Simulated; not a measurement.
# Gd2Co4B4, PBE: a self-consistent calculation at fixed positions

Program: an electronic-structure code (development build), plane waves with its own PAW datasets. The cell matches entry 1510994 of the Crystallography Open Database, at 1.038 times its volume per atom.

## Input

Lengths are in Å, energies in eV and positions fractional. Keys for the starting density, mixing and convergence are left out.

```yaml
crystal:
  lattice:
    - [-1.81270703, 1.81270703, 4.75829267]
    - [3.62541405, -3.62541405, 9.51658533]
    - [1.81270703, 1.81270703, -4.75829267]
  atoms:
    - { symbol: Gd, position: [0.0, 0.0, 0.0], spin: 7.0 }
    - { symbol: Gd, position: [0.0, 0.5, 0.0], spin: 7.0 }
    - { symbol: Co, position: [0.75, 0.125, 0.5], spin: 3.0 }
    - { symbol: Co, position: [0.75, 0.625, 0.5], spin: 3.0 }
    - { symbol: Co, position: [0.25, 0.375, 0.5], spin: 3.0 }
    - { symbol: Co, position: [0.25, 0.875, 0.5], spin: 3.0 }
    - { symbol: B, position: [0.375, 0.1875, 0.0], spin: 0.0 }
    - { symbol: B, position: [0.375, 0.6875, 0.0], spin: 0.0 }
    - { symbol: B, position: [0.625, 0.3125, 0.0], spin: 0.0 }
    - { symbol: B, position: [0.625, 0.8125, 0.0], spin: 0.0 }
kpoints:
  mp_grid: { grid: [5, 3, 7], shift: [0.0, 0.0, 0.5] }
magnetization:
  spin_polarized: true
scf:
  occupations: { method: cold, width: 0.0435 }
hamiltonian:
  pseudopotentials: { kind: paw }
  xc: pbe
basis:
  ecutwfc: 420
```

## Result

- Free energy: -39796.8156 eV per cell, -3979.6816 eV per atom (its zero depends on the PAW datasets)
- Energy extrapolated to zero smearing: -39796.8160 eV per cell
- Valence electrons: 116
- k-points at the start of the run: 53
- Spin: collinear
- Total spin moment of the cell: about 14.1 μB

Electrons near each atom are the smooth valence density's integral over a sphere (radii in Å: Gd 1.40, Co 1.39, B 1.15). The spheres may overlap, only waves up to 11 Å⁻¹ are summed, and the values aren't ionic charges. The spin moments are the program's own, from other spheres that don't overlap.

| Atom | Electrons | Spin moment, μB |
|---|---|---|
| Gd 1 | 15.80 | 6.93 |
| Gd 2 | 15.80 | 6.93 |
| Co 3 | 17.06 | -0.01 |
| Co 4 | 17.06 | -0.01 |
| Co 5 | 17.06 | -0.01 |
| Co 6 | 17.06 | -0.01 |
| B 7 | 2.72 | -0.01 |
| B 8 | 2.72 | -0.01 |
| B 9 | 2.72 | -0.01 |
| B 10 | 2.72 | -0.01 |

Long-wave Fourier components of the smooth valence density, as its integral over the cell times exp(-iG·r), in electrons:

| h k l | d, Å | Re | Im |
|---|---|---|---|
| 1 2 -1 | 4.758 | -31.8 | 0.00 |
| 0 2 -1 | 3.388 | 18.4 | 0.00 |
| 1 0 0 | 3.388 | 18.4 | 0.00 |
| 1 0 -1 | 3.388 | 18.4 | 0.00 |
| 0 2 0 | 3.388 | 18.4 | 0.00 |
| 1 -2 0 | 2.564 | -24.1 | 0.00 |
| 0 0 1 | 2.564 | -24.1 | 0.00 |
| 2 2 -2 | 2.387 | 18.9 | 0.00 |
| 1 4 -2 | 2.387 | 18.9 | 0.00 |
| 2 2 -1 | 2.387 | 18.9 | 0.00 |
| 1 4 -1 | 2.387 | 18.9 | 0.00 |
| 2 4 -2 | 2.379 | 56.5 | 0.00 |
| 1 2 -2 | 2.257 | 57.4 | 0.00 |
| 2 0 -1 | 2.257 | 57.4 | 0.00 |

This state isn't known to be the ground state.
